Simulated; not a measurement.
# P3CrYb, RPBE with spin-orbit coupling: a self-consistent calculation at fixed positions

Program: an electronic-structure code (development build), plane waves with its own PAW datasets. The cell is a known structure type with other elements put in, at an estimated volume. It was generated, and needn't be a real material.

## Input

Lengths are in Å, energies in eV and positions fractional. Keys for the starting density, mixing and convergence are left out.

```yaml
crystal:
  lattice:
    - [4.352313, 0.0, 0.0]
    - [0.0, 4.352313, 0.0]
    - [0.0, 0.0, 4.352313]
  atoms:
    - { symbol: P, position: [0.5, 0.5, 0.0] }
    - { symbol: P, position: [0.0, 0.5, 0.5] }
    - { symbol: P, position: [0.5, 0.0, 0.5] }
    - { symbol: Cr, position: [0.5, 0.5, 0.5] }
    - { symbol: Yb, position: [0.0, 0.0, 0.0] }
kpoints:
  mp_grid: { grid: [4, 4, 4], shift: [0.0, 0.0, 0.0] }
magnetization:
  noncollinear: true
  spin_orbit: true
scf:
  occupations: { method: fermi_dirac }
hamiltonian:
  pseudopotentials: { kind: paw_fr }
  xc: rpbe
basis:
  ecutwfc: 420
```

## Result

- Free energy: -19482.5415 eV per cell, -3896.5083 eV per atom (its zero depends on the PAW datasets)
- Energy extrapolated to zero smearing: -19482.4354 eV per cell
- Valence electrons: 53
- k-points at the start of the run: 10
- Spin: spinor wavefunctions, with every site's spin moment under 0.01 μB

Electrons near each atom are the smooth valence density's integral over a sphere (radii in Å: P 1.39, Cr 1.40, Yb 1.40). The spheres may overlap, only waves up to 11 Å⁻¹ are summed, and the values aren't ionic charges.

| Atom | Electrons |
|---|---|
| P 1 | 4.79 |
| P 2 | 4.79 |
| P 3 | 4.79 |
| Cr 4 | 14.73 |
| Yb 5 | 21.99 |

Long-wave Fourier components of the smooth valence density, as its integral over the cell times exp(-iG·r), in electrons:

| h k l | d, Å | Re | Im |
|---|---|---|---|
| 0 0 1 | 4.352 | 4.97 | 0.00 |
| 0 1 0 | 4.352 | 4.97 | 0.00 |
| 1 0 0 | 4.352 | 4.97 | 0.00 |
| 0 1 1 | 3.078 | 24.3 | 0.00 |
| 0 1 -1 | 3.078 | 24.3 | 0.00 |
| 1 0 1 | 3.078 | 24.3 | 0.00 |
| 1 0 -1 | 3.078 | 24.3 | 0.00 |
| 1 1 0 | 3.078 | 24.3 | 0.00 |
| 1 -1 0 | 3.078 | 24.3 | 0.00 |
| 1 1 1 | 2.513 | 9.56 | 0.00 |
| 1 1 -1 | 2.513 | 9.56 | 0.00 |
| 1 -1 1 | 2.513 | 9.56 | 0.00 |
| 1 -1 -1 | 2.513 | 9.56 | 0.00 |
| 0 0 2 | 2.176 | 21.8 | 0.00 |

A later search on this cell and these settings reached a lower state, so the state above isn't the ground state.
